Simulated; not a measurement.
# Cl6Ti2Cs2, PBE: a self-consistent calculation at fixed positions

Program: an electronic-structure code (development build), plane waves with its own PAW datasets. The cell is a known structure type with other elements put in, at an estimated volume. It was generated, and needn't be a real material.

## Input

Lengths are in Å, energies in eV and positions fractional. Keys for the starting density, mixing and convergence are left out.

```yaml
crystal:
  lattice:
    - [3.68395, 6.380789, 0.0]
    - [-3.68395, 6.380789, 0.0]
    - [0.0, 0.0, 6.117783]
  atoms:
    - { symbol: Cl, position: [0.163, 0.163, 0.25] }
    - { symbol: Cl, position: [0.837, 0.326, 0.75] }
    - { symbol: Cl, position: [0.674, 0.163, 0.25] }
    - { symbol: Cl, position: [0.837, 0.837, 0.75] }
    - { symbol: Cl, position: [0.163, 0.674, 0.25] }
    - { symbol: Cl, position: [0.326, 0.837, 0.75] }
    - { symbol: Ti, position: [0.0, 0.0, 0.0] }
    - { symbol: Ti, position: [0.0, 0.0, 0.5] }
    - { symbol: Cs, position: [0.3333, 0.3334, 0.75] }
    - { symbol: Cs, position: [0.6666, 0.6667, 0.25] }
kpoints:
  mp_grid: { grid: [3, 3, 3], shift: [0.0, 0.0, 0.5] }
magnetization:
  spin_polarized: false
scf:
  occupations: { method: fermi_dirac, width: 0.0716 }
  lower_state_search: "off"
hamiltonian:
  pseudopotentials: { kind: paw }
  xc: pbe
basis:
  ecutwfc: 420
```

## Result

- Free energy: -22834.1366 eV per cell, -2283.4137 eV per atom (its zero depends on the PAW datasets)
- Energy extrapolated to zero smearing: -22833.9855 eV per cell
- Valence electrons: 84
- k-points at the start of the run: 8
- Spin: not polarised

Electrons near each atom are the smooth valence density's integral over a sphere (radii in Å: Cl 1.28, Ti 1.40, Cs 1.40). The spheres may overlap, only waves up to 11 Å⁻¹ are summed, and the values aren't ionic charges.

| Atom | Electrons |
|---|---|
| Cl 1 | 6.23 |
| Cl 2 | 6.23 |
| Cl 3 | 6.23 |
| Cl 4 | 6.23 |
| Cl 5 | 6.23 |
| Cl 6 | 6.23 |
| Ti 7 | 10.74 |
| Ti 8 | 10.74 |
| Cs 9 | 6.68 |
| Cs 10 | 6.68 |

Long-wave Fourier components of the smooth valence density, as its integral over the cell times exp(-iG·r), in electrons:

| h k l | d, Å | Re | Im |
|---|---|---|---|
| 1 1 0 | 6.381 | 21.1 | 0.00 |
| 0 1 0 | 6.381 | 21.1 | 0.00 |
| 1 0 0 | 6.381 | 21.1 | 0.00 |
| 1 1 1 | 4.416 | -0.52 | 0.00 |
| 1 1 -1 | 4.416 | 0.52 | 0.00 |
| 0 1 1 | 4.416 | 0.52 | 0.00 |
| 0 1 -1 | 4.416 | -0.52 | 0.00 |
| 1 0 1 | 4.416 | 0.52 | 0.00 |
| 1 0 -1 | 4.416 | -0.52 | 0.00 |
| 1 2 0 | 3.684 | 16.2 | 0.00 |
| 2 1 0 | 3.684 | 16.2 | 0.00 |
| 1 -1 0 | 3.684 | 16.2 | 0.01 |
| 2 2 0 | 3.190 | 0.54 | 0.00 |
| 0 2 0 | 3.190 | 0.55 | 0.00 |

This state isn't known to be the ground state.
